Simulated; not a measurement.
# B2Tm, LDA: a self-consistent calculation at fixed positions

Program: an electronic-structure code (development build), plane waves with its own PAW datasets. The cell is strained, with displaced atoms. It was generated, and needn't be a real material.

## Input

Lengths are in Å, energies in eV and positions fractional. Keys for the starting density, mixing and convergence are left out.

```yaml
crystal:
  lattice:
    - [1.618408, 2.834982, 0.036085]
    - [-1.5783, 2.811825, 0.034536]
    - [0.001782, 0.046907, 3.69998]
  atoms:
    - { symbol: B, position: [0.346053, 0.321846, 0.488186] }
    - { symbol: B, position: [0.663466, 0.651824, 0.503296] }
    - { symbol: Tm, position: [0.065094, 0.994866, 0.957505], spin: 2, spin_axis: [1.0, 0.0, 0.0] }
kpoints:
  mp_grid: { grid: [6, 6, 5], shift: [0.0, 0.5, 0.5] }
magnetization:
  noncollinear: true
  spin_orbit: false
  spin_spiral: { q: [0.0, 0.0, 0.0] }
scf:
  occupations: { method: fermi_dirac }
hamiltonian:
  pseudopotentials: { kind: paw }
  xc: lda
basis:
  ecutwfc: 420
```

## Result

- Free energy: -12983.1781 eV per cell, -4327.7260 eV per atom (its zero depends on the PAW datasets)
- Energy extrapolated to zero smearing: -12983.0369 eV per cell
- Valence electrons: 29
- k-points at the start of the run: 90
- Spin: spinor wavefunctions

Electrons near each atom are the smooth valence density's integral over a sphere (radii in Å: B 1.15, Tm 1.40). The spheres may overlap, only waves up to 11 Å⁻¹ are summed, and the values aren't ionic charges. The spin moments are the program's own, under a smooth weight round each atom that overlaps its neighbours', so an atom can show some of a neighbour's spin and they needn't add up to the total. Each is in the spiral's frame at its atom.

| Atom | Electrons | Spin moment (x, y, z), μB |
|---|---|---|
| B 1 | 3.05 | 0.02, 0.00, 0.00 |
| B 2 | 3.09 | 0.02, 0.00, 0.00 |
| Tm 3 | 21.31 | 1.44, 0.00, 0.00 |

Long-wave Fourier components of the smooth valence density, as its integral over the cell times exp(-iG·r), in electrons:

| h k l | d, Å | Re | Im |
|---|---|---|---|
| 0 0 1 | 3.699 | 13.3 | 4.58 |
| 1 1 0 | 2.822 | 12.9 | -5.67 |
| 1 0 0 | 2.799 | 12.4 | -5.97 |
| 0 1 0 | 2.765 | 13.7 | 0.38 |
| 1 1 1 | 2.272 | 13.6 | -1.35 |
| 1 0 1 | 2.246 | 13.4 | -1.82 |
| 0 1 1 | 2.227 | 12.8 | 3.80 |
| 1 0 -1 | 2.218 | 10.8 | -7.92 |
| 1 1 -1 | 2.217 | 10.7 | -7.53 |
| 0 1 -1 | 2.202 | 13.0 | -2.86 |
| 0 0 2 | 1.850 | 9.73 | 5.35 |
| 2 1 0 | 1.632 | 6.64 | -6.40 |
| 1 2 0 | 1.611 | 8.57 | -2.98 |
| 1 -1 0 | 1.598 | 8.16 | -3.78 |

This state isn't known to be the ground state. An open f shell has many self-consistent states, and a run often ends in a higher one.
